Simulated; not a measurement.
# Ca2Mg2F8, PBE: a self-consistent calculation at fixed positions

Program: an electronic-structure code (development build), plane waves with its own PAW datasets. The cell is a known structure type with other elements put in, then strained and with its atoms displaced. It was generated, and needn't be a real material.

## Input

Lengths are in Å, energies in eV and positions fractional. Keys for the starting density, mixing and convergence are left out.

```yaml
crystal:
  lattice:
    - [4.00971, 0.049405, -0.00675]
    - [1.913951, -7.218441, -0.008558]
    - [0.009667, -0.004034, -5.689801]
  atoms:
    - { symbol: Ca, position: [0.338286, 0.316821, 0.952894] }
    - { symbol: Ca, position: [0.656464, 0.684615, 0.453992] }
    - { symbol: Mg, position: [0.92024, 0.165363, 0.410699] }
    - { symbol: Mg, position: [0.08885, 0.828383, 0.907594] }
    - { symbol: F, position: [0.8406, 0.322726, 0.688303] }
    - { symbol: F, position: [0.162073, 0.676537, 0.185012] }
    - { symbol: F, position: [0.030873, 0.934606, 0.568893] }
    - { symbol: F, position: [0.963815, 0.069531, 0.073125] }
    - { symbol: F, position: [0.799669, 0.39737, 0.218444] }
    - { symbol: F, position: [0.194153, 0.60213, 0.711366] }
    - { symbol: F, position: [0.422123, 0.167983, 0.385489] }
    - { symbol: F, position: [0.588525, 0.828904, 0.883708] }
kpoints:
  mp_grid: { grid: [5, 3, 3], shift: [0.0, 0.5, 0.0] }
magnetization:
  spin_polarized: false
scf:
  occupations: { method: fermi_dirac }
  lower_state_search: "off"
hamiltonian:
  pseudopotentials: { kind: paw }
  xc: pbe
basis:
  ecutwfc: 420
```

## Result

- Free energy: -13969.4045 eV per cell, -1164.1170 eV per atom (its zero depends on the PAW datasets)
- Energy extrapolated to zero smearing: -13969.4045 eV per cell
- Valence electrons: 96
- k-points at the start of the run: 23
- Spin: not polarised

Electrons near each atom are the smooth valence density's integral over a sphere (radii in Å: Ca 1.40, Mg 1.40, F 0.96). The spheres may overlap, only waves up to 11 Å⁻¹ are summed, and the values aren't ionic charges.

| Atom | Electrons |
|---|---|
| Ca 1 | 8.22 |
| Ca 2 | 8.23 |
| Mg 3 | 10.00 |
| Mg 4 | 9.90 |
| F 5 | 6.73 |
| F 6 | 6.73 |
| F 7 | 6.75 |
| F 8 | 6.74 |
| F 9 | 6.73 |
| F 10 | 6.73 |
| F 11 | 6.74 |
| F 12 | 6.74 |

Long-wave Fourier components of the smooth valence density, as its integral over the cell times exp(-iG·r), in electrons:

| h k l | d, Å | Re | Im |
|---|---|---|---|
| 0 1 0 | 7.242 | 4.02 | 0.06 |
| 0 0 1 | 5.690 | -0.40 | 0.07 |
| 0 1 1 | 4.477 | -11.0 | 5.57 |
| 0 1 -1 | 4.471 | 10.1 | 6.05 |
| 1 0 0 | 3.888 | 18.3 | 0.09 |
| 1 1 0 | 3.839 | 17.9 | 0.12 |
| 0 2 0 | 3.621 | -18.9 | -0.59 |
| 1 0 1 | 3.215 | 5.56 | -10.3 |
| 1 0 -1 | 3.206 | -5.74 | -10.8 |
| 1 1 1 | 3.188 | -5.69 | 9.79 |
| 1 1 -1 | 3.177 | 5.30 | 10.7 |
| 1 -1 0 | 3.123 | -0.22 | 0.47 |
| 0 2 1 | 3.057 | -17.5 | 16.2 |
| 0 2 -1 | 3.053 | 15.9 | 17.2 |

This state isn't known to be the ground state.
